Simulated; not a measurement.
# HgLi3, PBEsol: a self-consistent calculation at fixed positions

Program: an electronic-structure code (development build), plane waves with its own PAW datasets. The cell is a known structure type with other elements put in, then strained and with its atoms displaced. It was generated, and needn't be a real material.

## Input

Lengths are in Å, energies in eV and positions fractional. Keys for the starting density, mixing and convergence are left out.

```yaml
crystal:
  lattice:
    - [1.982259, 3.530565, 0.003513]
    - [-2.096061, 3.596269, -0.012125]
    - [0.016555, -0.005264, 4.54668]
  atoms:
    - { symbol: Hg, position: [0.972188, 0.971388, 0.015648] }
    - { symbol: Li, position: [0.035906, 0.980296, 0.48731] }
    - { symbol: Li, position: [0.349164, 0.306435, 0.993796] }
    - { symbol: Li, position: [0.666355, 0.652709, 0.031457] }
kpoints:
  mp_grid: { grid: [5, 5, 4], shift: [0.0, 0.0, 0.0] }
magnetization:
  spin_polarized: false
scf:
  occupations: { method: gaussian, width: 0.0647 }
  lower_state_search: "off"
hamiltonian:
  pseudopotentials: { kind: paw }
  xc: pbesol
basis:
  ecutwfc: 420
```

## Result

- Free energy: -14275.3839 eV per cell, -3568.8460 eV per atom (its zero depends on the PAW datasets)
- Energy extrapolated to zero smearing: -14275.3807 eV per cell
- Valence electrons: 29
- k-points at the start of the run: 51
- Spin: not polarised

Electrons near each atom are the smooth valence density's integral over a sphere (radii in Å: Hg 1.40, Li 1.40). The spheres may overlap, only waves up to 11 Å⁻¹ are summed, and the values aren't ionic charges.

| Atom | Electrons |
|---|---|
| Hg 1 | 18.94 |
| Li 2 | 3.14 |
| Li 3 | 3.52 |
| Li 4 | 3.46 |

Long-wave Fourier components of the smooth valence density, as its integral over the cell times exp(-iG·r), in electrons:

| h k l | d, Å | Re | Im |
|---|---|---|---|
| 0 0 1 | 4.547 | 18.3 | -2.15 |
| 0 1 0 | 3.588 | 14.1 | 2.54 |
| 1 1 0 | 3.562 | 13.2 | 4.58 |
| 1 0 0 | 3.490 | 13.5 | 2.12 |
| 0 1 -1 | 2.827 | 7.62 | 2.77 |
| 1 1 -1 | 2.807 | 7.42 | 5.25 |
| 0 1 1 | 2.806 | 8.68 | 0.52 |
| 1 1 1 | 2.801 | 7.49 | 2.99 |
| 1 0 1 | 2.776 | 8.28 | 1.33 |
| 1 0 -1 | 2.762 | 7.22 | 3.59 |
| 0 0 2 | 2.273 | 13.7 | -2.07 |
| 1 2 0 | 2.081 | 11.5 | 4.80 |
| 1 -1 0 | 2.038 | 12.2 | -1.09 |
| 2 1 0 | 2.024 | 11.1 | 3.55 |

This state isn't known to be the ground state.
